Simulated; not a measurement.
# Ni8Ce2Cr2, PBE +U: a self-consistent calculation at fixed positions

Program: an electronic-structure code (development build), plane waves with its own PAW datasets. The cell is a known structure type with other elements put in, at an estimated volume. It was generated, and needn't be a real material.

## Input

Lengths are in Å, energies in eV and positions fractional. Keys for the starting density, mixing and convergence are left out.

```yaml
crystal:
  lattice:
    - [0.0, 3.41813964, 3.41813964]
    - [6.83627927, 0.0, 6.83627927]
    - [3.41813964, 3.41813964, 0.0]
  atoms:
    - { symbol: Ni, position: [0.62567, 0.312835, 0.62567] }
    - { symbol: Ni, position: [0.62567, 0.812835, 0.62567] }
    - { symbol: Ni, position: [0.12299, 0.312835, 0.62567] }
    - { symbol: Ni, position: [0.12299, 0.812835, 0.62567] }
    - { symbol: Ni, position: [0.62567, 0.312835, 0.12299] }
    - { symbol: Ni, position: [0.62567, 0.812835, 0.12299] }
    - { symbol: Ni, position: [0.62567, 0.061495, 0.62567] }
    - { symbol: Ni, position: [0.62567, 0.561495, 0.62567] }
    - { symbol: Ce, position: [0.25, 0.125, 0.25] }
    - { symbol: Ce, position: [0.25, 0.625, 0.25] }
    - { symbol: Cr, position: [0.0, 0.0, 0.0] }
    - { symbol: Cr, position: [0.0, 0.5, 0.0] }
kpoints:
  mp_grid: { grid: [5, 3, 5], shift: [0.5, 0.5, 0.5] }
magnetization:
  spin_polarized: true
scf:
  occupations: { method: fermi_dirac }
hamiltonian:
  pseudopotentials: { kind: paw }
  xc: pbe
  hubbard:
    projectors: all-electron-ortho-atomic
    sites:
      - { species: Cr, l: d, u_eff: 1.31 }
      - { species: Ni, l: d, u_eff: 3.95 }
basis:
  ecutwfc: 420
```

## Result

- Free energy: -66609.7189 eV per cell, -5550.8099 eV per atom (its zero depends on the PAW datasets)
- Energy extrapolated to zero smearing: -66609.5453 eV per cell
- Valence electrons: 196
- k-points at the start of the run: 24
- Spin: collinear
- Total spin moment of the cell: about 10.7 μB

Electrons near each atom are the smooth valence density's integral over a sphere (radii in Å: Ni 1.38, Ce 1.40, Cr 1.40). The spheres may overlap, only waves up to 11 Å⁻¹ are summed, and the values aren't ionic charges. The spin moments are the program's own, from other spheres that don't overlap.

| Atom | Electrons | Spin moment, μB |
|---|---|---|
| Ni 1 | 18.06 | 0.38 |
| Ni 2 | 18.06 | 0.38 |
| Ni 3 | 18.06 | 0.37 |
| Ni 4 | 18.06 | 0.37 |
| Ni 5 | 18.06 | 0.37 |
| Ni 6 | 18.06 | 0.37 |
| Ni 7 | 18.06 | 0.37 |
| Ni 8 | 18.06 | 0.37 |
| Ce 9 | 9.63 | -0.03 |
| Ce 10 | 9.63 | -0.03 |
| Cr 11 | 13.23 | 3.69 |
| Cr 12 | 13.23 | 3.69 |

Long-wave Fourier components of the smooth valence density, as its integral over the cell times exp(-iG·r), in electrons:

| h k l | d, Å | Re | Im |
|---|---|---|---|
| 0 0 1 | 3.947 | -20.8 | 30.3 |
| 1 0 0 | 3.947 | -20.8 | 30.3 |
| 1 2 1 | 3.947 | -20.8 | -30.3 |
| 0 2 0 | 3.947 | -20.8 | 30.3 |
| 0 2 1 | 3.418 | 8.17 | 0.00 |
| 1 0 1 | 3.418 | 8.17 | 0.00 |
| 1 2 0 | 3.418 | 8.17 | 0.00 |
| 1 0 -1 | 2.417 | 21.6 | 0.00 |
| 1 2 2 | 2.417 | 21.6 | 0.00 |
| 2 2 1 | 2.417 | 21.6 | 0.00 |
| 1 -2 0 | 2.417 | 21.6 | 0.00 |
| 0 2 -1 | 2.417 | 21.6 | 0.00 |
| 1 4 1 | 2.417 | 21.6 | 0.00 |
| 0 2 2 | 2.061 | 44.4 | 33.6 |

This state isn't known to be the ground state. An open f shell has many self-consistent states, and a run often ends in a higher one.
